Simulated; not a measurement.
# Lu2, r2SCAN: a self-consistent calculation at fixed positions

Program: an electronic-structure code (development build), plane waves with its own PAW datasets. The system is an isolated atom, molecule or cluster in a periodic box.

## Input

Lengths are in Å, energies in eV and positions fractional. Keys for the starting density, mixing and convergence are left out.

```yaml
crystal:
  lattice:
    - [13.040932, 0.0, 0.0]
    - [0.0, 12.09834, 0.0]
    - [0.0, 0.0, 12.219897]
  atoms:
    - { symbol: Lu, position: [0.772849, 0.420238, 0.692564] }
    - { symbol: Lu, position: [0.445551, 0.345392, 0.711181] }
kpoints:
  mp_grid: { grid: [1, 1, 1], shift: [0.0, 0.0, 0.0] }
magnetization:
  spin_polarized: false
scf:
  occupations: { method: fermi_dirac }
  lower_state_search: "off"
hamiltonian:
  pseudopotentials: { kind: paw }
  xc: r2scan
basis:
  ecutwfc: 500
```

## Result

- Free energy: -29478.7344 eV per cell, -14739.3672 eV per atom (its zero depends on the PAW datasets)
- Energy extrapolated to zero smearing: -29478.5795 eV per cell
- Valence electrons: 50
- k-points at the start of the run: 1
- Spin: not polarised

Electrons near each atom are the smooth valence density's integral over a sphere (radii in Å: Lu 1.40). The spheres may overlap, only waves up to 11 Å⁻¹ are summed, and the values aren't ionic charges.

| Atom | Electrons |
|---|---|
| Lu 1 | 22.63 |
| Lu 2 | 22.63 |

Long-wave Fourier components of the smooth valence density, as its integral over the cell times exp(-iG·r), in electrons:

| h k l | d, Å | Re | Im |
|---|---|---|---|
| 1 0 0 | 13.041 | -19.4 | 15.9 |
| 0 0 1 | 12.220 | -14.4 | 46.1 |
| 0 1 0 | 12.098 | -34.8 | -31.6 |
| 1 0 1 | 8.917 | -10.0 | -24.8 |
| 1 0 -1 | 8.917 | 18.4 | 12.1 |
| 1 1 0 | 8.869 | 14.3 | 0.72 |
| 1 -1 0 | 8.869 | 4.89 | -32.7 |
| 0 1 1 | 8.598 | 39.8 | -23.4 |
| 0 1 -1 | 8.598 | -18.9 | 40.7 |
| 1 1 1 | 7.178 | -5.70 | 15.5 |
| 1 1 -1 | 7.178 | -2.85 | -11.1 |
| 1 -1 1 | 7.178 | 30.6 | 14.8 |
| 1 -1 -1 | 7.178 | -29.8 | 4.63 |
| 2 0 0 | 6.521 | -4.11 | 20.4 |

This state isn't known to be the ground state.
